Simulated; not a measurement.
# Cd6P2Cl6, r2SCAN: a self-consistent calculation at fixed positions

Program: an electronic-structure code (development build), plane waves with its own PAW datasets. The cell is a crystal's, with a point defect. It was generated, and needn't be a real material.

## Input

Lengths are in Å, energies in eV and positions fractional. Keys for the starting density, mixing and convergence are left out.

```yaml
crystal:
  lattice:
    - [3.912465, 6.779932, 0.004221]
    - [-3.922232, 6.785571, -0.007421]
    - [0.010879, -0.001726, 7.345643]
  atoms:
    - { symbol: Cd, position: [0.98963, 0.011905, 0.522022] }
    - { symbol: Cd, position: [0.491442, 0.502502, 0.03042] }
    - { symbol: Cd, position: [0.977987, 0.505898, 0.988155] }
    - { symbol: Cd, position: [0.501613, 0.975252, 0.994297] }
    - { symbol: Cd, position: [0.329428, 0.339146, 0.511923] }
    - { symbol: Cd, position: [0.661558, 0.699402, 0.547464] }
    - { symbol: P, position: [0.367306, 0.296457, 0.844236] }
    - { symbol: Cl, position: [0.68451, 0.629142, 0.126601] }
    - { symbol: Cl, position: [0.136895, 0.133973, 0.304273] }
    - { symbol: Cl, position: [0.625909, 0.210695, 0.36222] }
    - { symbol: P, position: [0.13555, 0.685458, 0.364075] }
    - { symbol: Cl, position: [0.813406, 0.8625, 0.638314] }
    - { symbol: Cl, position: [0.318919, 0.845988, 0.717941] }
    - { symbol: Cl, position: [0.84011, 0.377393, 0.649202] }
kpoints:
  mp_grid: { grid: [3, 3, 3], shift: [0.5, 0.0, 0.5] }
magnetization:
  spin_polarized: false
scf:
  occupations: { method: cold, width: 0.2152 }
  lower_state_search: "off"
hamiltonian:
  pseudopotentials: { kind: paw }
  xc: r2scan
basis:
  ecutwfc: 500
```

## Result

- Free energy: -57633.5245 eV per cell, -4116.6803 eV per atom (its zero depends on the PAW datasets)
- Energy extrapolated to zero smearing: -57633.5389 eV per cell
- Valence electrons: 172
- k-points at the start of the run: 14
- Spin: not polarised

Electrons near each atom are the smooth valence density's integral over a sphere (radii in Å: Cd 1.40, P 1.39, Cl 1.28). The spheres may overlap, only waves up to 11 Å⁻¹ are summed, and the values aren't ionic charges.

| Atom | Electrons |
|---|---|
| Cd 1 | 18.81 |
| Cd 2 | 18.66 |
| Cd 3 | 18.65 |
| Cd 4 | 18.62 |
| Cd 5 | 18.83 |
| Cd 6 | 18.78 |
| P 7 | 4.41 |
| Cl 8 | 6.42 |
| Cl 9 | 6.23 |
| Cl 10 | 6.31 |
| P 11 | 4.23 |
| Cl 12 | 6.39 |
| Cl 13 | 6.20 |
| Cl 14 | 6.29 |

Long-wave Fourier components of the smooth valence density, as the integral over the cell of the density times exp(-iG·r), in electrons:

| h k l | d, Å | Re | Im |
|---|---|---|---|
| 0 0 1 | 7.346 | -10.7 | 8.87 |
| 0 1 0 | 6.789 | -14.0 | 3.30 |
| 1 1 0 | 6.783 | -18.9 | -6.63 |
| 1 0 0 | 6.780 | -18.0 | 6.27 |
| 0 1 -1 | 4.993 | -16.3 | 2.33 |
| 1 0 1 | 4.988 | -26.3 | 1.05 |
| 1 1 -1 | 4.984 | -22.9 | -2.23 |
| 1 1 1 | 4.982 | -16.6 | -17.4 |
| 0 1 1 | 4.979 | -32.2 | 9.51 |
| 1 0 -1 | 4.976 | -19.0 | -2.61 |
| 1 2 0 | 3.919 | 31.5 | -9.84 |
| 1 -1 0 | 3.917 | 30.8 | 1.04 |
| 2 1 0 | 3.914 | 27.5 | -10.1 |
| 0 0 2 | 3.673 | 73.8 | -19.7 |

This state isn't known to be the ground state.
